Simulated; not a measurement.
# Pb3Ce, PBE: a self-consistent calculation at fixed positions

Program: an electronic-structure code (development build), plane waves with its own PAW datasets. The cell is a known structure type with other elements put in, then strained and with its atoms displaced. It was generated, and needn't be a real material.

## Input

Lengths are in Å, energies in eV and positions fractional. Keys for the starting density, mixing and convergence are left out.

```yaml
crystal:
  lattice:
    - [5.098266, 0.003629, -0.132011]
    - [0.003629, 5.099997, 0.18977]
    - [-0.132011, 0.18977, 4.844354]
  atoms:
    - { symbol: Pb, position: [0.985446, 0.538641, 0.515368] }
    - { symbol: Pb, position: [0.569618, 0.006045, 0.507294] }
    - { symbol: Pb, position: [0.561039, 0.478479, 0.99879] }
    - { symbol: Ce, position: [0.017655, 0.933222, 0.001614] }
kpoints:
  mp_grid: { grid: [4, 4, 4], shift: [0.0, 0.0, 0.0] }
magnetization:
  spin_polarized: false
scf:
  occupations: { method: fermi_dirac }
  lower_state_search: "off"
hamiltonian:
  pseudopotentials: { kind: paw }
  xc: pbe
basis:
  ecutwfc: 420
```

## Result

- Free energy: -42295.5885 eV per cell, -10573.8971 eV per atom (its zero depends on the PAW datasets)
- Energy extrapolated to zero smearing: -42295.4586 eV per cell
- Valence electrons: 54
- k-points at the start of the run: 36
- Spin: not polarised

Electrons near each atom are the smooth valence density's integral over a sphere (radii in Å: Pb 1.40, Ce 1.40). The spheres may overlap, only waves up to 11 Å⁻¹ are summed, and the values aren't ionic charges.

| Atom | Electrons |
|---|---|
| Pb 1 | 12.09 |
| Pb 2 | 12.05 |
| Pb 3 | 12.03 |
| Ce 4 | 9.33 |

Long-wave Fourier components of the smooth valence density, as its integral over the cell times exp(-iG·r), in electrons:

| h k l | d, Å | Re | Im |
|---|---|---|---|
| 1 0 0 | 5.093 | -0.96 | 8.85 |
| 0 1 0 | 5.089 | -3.00 | 4.15 |
| 0 0 1 | 4.829 | -2.69 | 1.52 |
| 0 1 1 | 3.644 | -3.85 | -1.05 |
| 1 1 0 | 3.608 | -2.49 | 5.14 |
| 1 0 -1 | 3.601 | -2.83 | -2.20 |
| 1 -1 0 | 3.591 | -3.76 | -6.82 |
| 1 0 1 | 3.414 | -3.44 | -1.37 |
| 0 1 -1 | 3.376 | -3.56 | -0.08 |
| 1 -1 -1 | 3.017 | 24.4 | -5.53 |
| 1 1 1 | 2.913 | 24.4 | -5.77 |
| 1 1 -1 | 2.868 | 24.4 | -3.82 |
| 1 -1 1 | 2.763 | 22.0 | -6.67 |
| 2 0 0 | 2.546 | 17.7 | -8.49 |

This state isn't known to be the ground state.
